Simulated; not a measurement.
# Cs2La2F3B, r2SCAN: a self-consistent calculation at fixed positions

Program: an electronic-structure code (development build), plane waves with its own PAW datasets. The cell is a crystal's, with a point defect. It was generated, and needn't be a real material.

## Input

Lengths are in Å, energies in eV and positions fractional. Keys for the starting density, mixing and convergence are left out.

```yaml
crystal:
  lattice:
    - [5.888621, 3.402524, 0.003383]
    - [-1.962975, 3.402699, -0.004946]
    - [1.969894, 1.128601, 6.627503]
  atoms:
    - { symbol: Cs, position: [0.990176, 0.031983, 0.997323] }
    - { symbol: Cs, position: [0.494255, 0.525458, 0.998162] }
    - { symbol: La, position: [0.997396, 0.472692, 0.495459] }
    - { symbol: La, position: [0.505891, 0.990971, 0.494203] }
    - { symbol: F, position: [0.260814, 0.515511, 0.702486] }
    - { symbol: F, position: [0.759463, 0.993558, 0.718119] }
    - { symbol: B, position: [0.238398, 0.980602, 0.275793] }
    - { symbol: F, position: [0.724225, 0.503502, 0.279412] }
kpoints:
  mp_grid: { grid: [3, 5, 3], shift: [0.0, 0.5, 0.5] }
magnetization:
  spin_polarized: false
scf:
  occupations: { method: fermi_dirac, width: 0.0406 }
  lower_state_search: "off"
hamiltonian:
  pseudopotentials: { kind: paw }
  xc: r2scan
basis:
  ecutwfc: 500
```

## Result

- Free energy: -26492.1840 eV per cell, -3311.5230 eV per atom (its zero depends on the PAW datasets)
- Energy extrapolated to zero smearing: -26492.1706 eV per cell
- Valence electrons: 64
- k-points at the start of the run: 23
- Spin: not polarised

Electrons near each atom are the smooth valence density's integral over a sphere (radii in Å: Cs 1.40, La 1.40, F 0.96, B 1.15). The spheres may overlap, only waves up to 11 Å⁻¹ are summed, and the values aren't ionic charges.

| Atom | Electrons |
|---|---|
| Cs 1 | 6.75 |
| Cs 2 | 6.78 |
| La 3 | 8.24 |
| La 4 | 8.21 |
| F 5 | 6.72 |
| F 6 | 6.73 |
| B 7 | 2.54 |
| F 8 | 6.73 |

Long-wave Fourier components of the smooth valence density, as its integral over the cell times exp(-iG·r), in electrons:

| h k l | d, Å | Re | Im |
|---|---|---|---|
| 0 0 1 | 6.626 | -8.33 | 3.18 |
| 1 0 0 | 6.433 | -0.94 | 4.36 |
| 1 0 1 | 5.615 | 3.51 | 0.62 |
| 1 0 -1 | 4.011 | -3.48 | -1.05 |
| 0 1 0 | 3.928 | -3.84 | 0.40 |
| 1 0 2 | 3.434 | -1.58 | -4.21 |
| 0 1 -1 | 3.383 | 1.53 | -4.01 |
| 0 1 1 | 3.375 | 0.67 | 4.18 |
| 1 1 0 | 3.355 | 0.14 | 2.17 |
| 2 0 1 | 3.352 | -1.42 | -3.47 |
| 1 -1 0 | 3.350 | -0.83 | 6.95 |
| 0 0 2 | 3.313 | -0.62 | -1.87 |
| 1 -1 1 | 3.220 | -2.91 | -1.15 |
| 1 1 1 | 3.218 | -3.01 | -1.04 |

This state isn't known to be the ground state.
